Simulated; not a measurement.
# Se2Co2, a composed functional: a self-consistent calculation at fixed positions

Program: an electronic-structure code (development build), plane waves with its own PAW datasets. The cell is strained, with displaced atoms. It was generated, and needn't be a real material.

## Input

Lengths are in Å, energies in eV and positions fractional. Keys for the starting density, mixing and convergence are left out.

```yaml
crystal:
  lattice:
    - [1.757843, 3.0425, 0.001128]
    - [-1.756473, 3.041709, 0.000985]
    - [0.000206, 0.001753, 5.047127]
  atoms:
    - { symbol: Se, position: [0.348032, 0.339368, 0.25247] }
    - { symbol: Se, position: [0.662224, 0.673995, 0.780051] }
    - { symbol: Co, position: [0.988334, 0.005067, 0.002252], spin: 3.0 }
    - { symbol: Co, position: [0.002578, 0.020799, 0.492621], spin: -3.0 }
kpoints:
  mp_grid: { grid: [6, 6, 4], shift: [0, 0, 0] }
magnetization:
  spin_polarized: true
scf:
  occupations: { method: fermi_dirac }
hamiltonian:
  pseudopotentials: { kind: paw }
  xc: { exchange: pbesol, correlation: pbesol, exx: { coeff: 0.121 } }
basis:
  ecutwfc: 420
```

## Result

- Free energy: -21055.8167 eV per cell, -5263.9542 eV per atom (its zero depends on the PAW datasets)
- Energy extrapolated to zero smearing: -21055.8013 eV per cell
- Valence electrons: 66
- k-points at the start of the run: 76
- Spin: collinear
- Total spin moment of the cell: about -2.1 μB

Electrons near each atom are the smooth valence density's integral over a sphere (radii in Å: Se 1.40, Co 1.39). The spheres may overlap, only waves up to 11 Å⁻¹ are summed, and the values aren't ionic charges. The spin moments are the program's own, from other spheres that don't overlap.

| Atom | Electrons | Spin moment, μB |
|---|---|---|
| Se 1 | 15.50 | 0.06 |
| Se 2 | 15.47 | 0.05 |
| Co 3 | 17.40 | -0.95 |
| Co 4 | 17.10 | -1.31 |

Long-wave Fourier components of the smooth valence density, as the integral over the cell of the density times exp(-iG·r), in electrons:

| h k l | d, Å | Re | Im |
|---|---|---|---|
| 0 0 1 | 5.047 | 2.38 | -1.16 |
| 1 0 0 | 3.044 | 13.3 | 1.13 |
| 0 1 0 | 3.042 | 14.5 | -1.61 |
| 1 1 0 | 3.042 | 15.4 | -0.60 |
| 1 0 1 | 2.607 | -17.1 | 2.65 |
| 1 1 1 | 2.606 | 16.5 | -1.43 |
| 0 1 1 | 2.606 | -17.6 | 3.01 |
| 1 0 -1 | 2.606 | 15.4 | 2.84 |
| 0 1 -1 | 2.605 | 16.3 | 2.84 |
| 1 1 -1 | 2.605 | -18.0 | 2.41 |
| 0 0 2 | 2.524 | 4.35 | 4.62 |
| 1 0 2 | 1.943 | 24.5 | -0.24 |
| 1 1 2 | 1.943 | 27.3 | -2.84 |
| 0 1 2 | 1.943 | 23.6 | -2.14 |

This state isn't known to be the ground state.
